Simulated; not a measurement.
# ClPbF5, CAM-B3LYP: a self-consistent calculation at fixed positions

Program: an electronic-structure code (development build), plane waves with its own PAW datasets. The cell is a known structure type with other elements put in, at an estimated volume. It was generated, and needn't be a real material.

## Input

Lengths are in Å, energies in eV and positions fractional. Keys for the starting density, mixing and convergence are left out.

```yaml
crystal:
  lattice:
    - [0.0, 0.0, 3.836863]
    - [3.935411, -3.315426, 1.918432]
    - [3.935411, 3.315426, -1.918432]
  atoms:
    - { symbol: Cl, position: [0.0, 0.0, 0.0] }
    - { symbol: Pb, position: [0.0, 0.5, 0.5] }
    - { symbol: F, position: [0.0, 0.74, 0.74] }
    - { symbol: F, position: [0.0, 0.26, 0.26] }
    - { symbol: F, position: [0.5, 0.5, 0.5] }
    - { symbol: F, position: [0.71, 0.79, 0.21] }
    - { symbol: F, position: [0.29, 0.21, 0.79] }
kpoints:
  mp_grid: { grid: [3, 2, 2], shift: [0, 0, 0] }
magnetization:
  spin_polarized: false
scf:
  occupations: { method: fermi_dirac }
hamiltonian:
  pseudopotentials: { kind: paw }
  xc: cam_b3lyp
basis:
  ecutwfc: 420
```

## Result

The hybrid ran on the mesh above. Its free energy and density were then corrected to a 5×4×4 mesh, by adding the change that a BLYP run showed between the two meshes.

- Free energy: -17067.9058 eV per cell, -2438.2723 eV per atom (its zero depends on the PAW datasets)
- Valence electrons: 56
- k-points at the start of the run: 6
- Spin: not polarised

Electrons near each atom are the smooth valence density's integral over a sphere (radii in Å: Cl 1.28, Pb 1.40, F 0.96). The spheres may overlap, only waves up to 11 Å⁻¹ are summed, and the values aren't ionic charges.

| Atom | Electrons |
|---|---|
| Cl 1 | 5.90 |
| Pb 2 | 13.26 |
| F 3 | 6.79 |
| F 4 | 6.79 |
| F 5 | 6.93 |
| F 6 | 6.79 |
| F 7 | 6.79 |

Long-wave Fourier components of the smooth valence density, as its integral over the cell times exp(-iG·r), in electrons:

| h k l | d, Å | Re | Im |
|---|---|---|---|
| 0 0 1 | 5.071 | -9.21 | 0.00 |
| 0 1 0 | 5.071 | -9.21 | 0.00 |
| 0 1 1 | 3.935 | 20.0 | 0.00 |
| 1 0 -1 | 3.449 | -11.1 | 0.00 |
| 1 1 0 | 3.449 | -11.1 | 0.00 |
| 1 0 0 | 3.321 | 14.6 | 0.00 |
| 1 1 -1 | 3.321 | 14.6 | 0.00 |
| 0 1 -1 | 3.315 | 18.7 | 0.00 |
| 1 -1 -1 | 2.538 | -8.38 | 0.00 |
| 1 0 -2 | 2.538 | -8.39 | 0.00 |
| 1 1 1 | 2.538 | -8.38 | 0.00 |
| 1 2 0 | 2.538 | -8.39 | 0.00 |
| 0 0 2 | 2.536 | -4.81 | 0.00 |
| 0 2 0 | 2.536 | -4.81 | 0.00 |

This state isn't known to be the ground state.
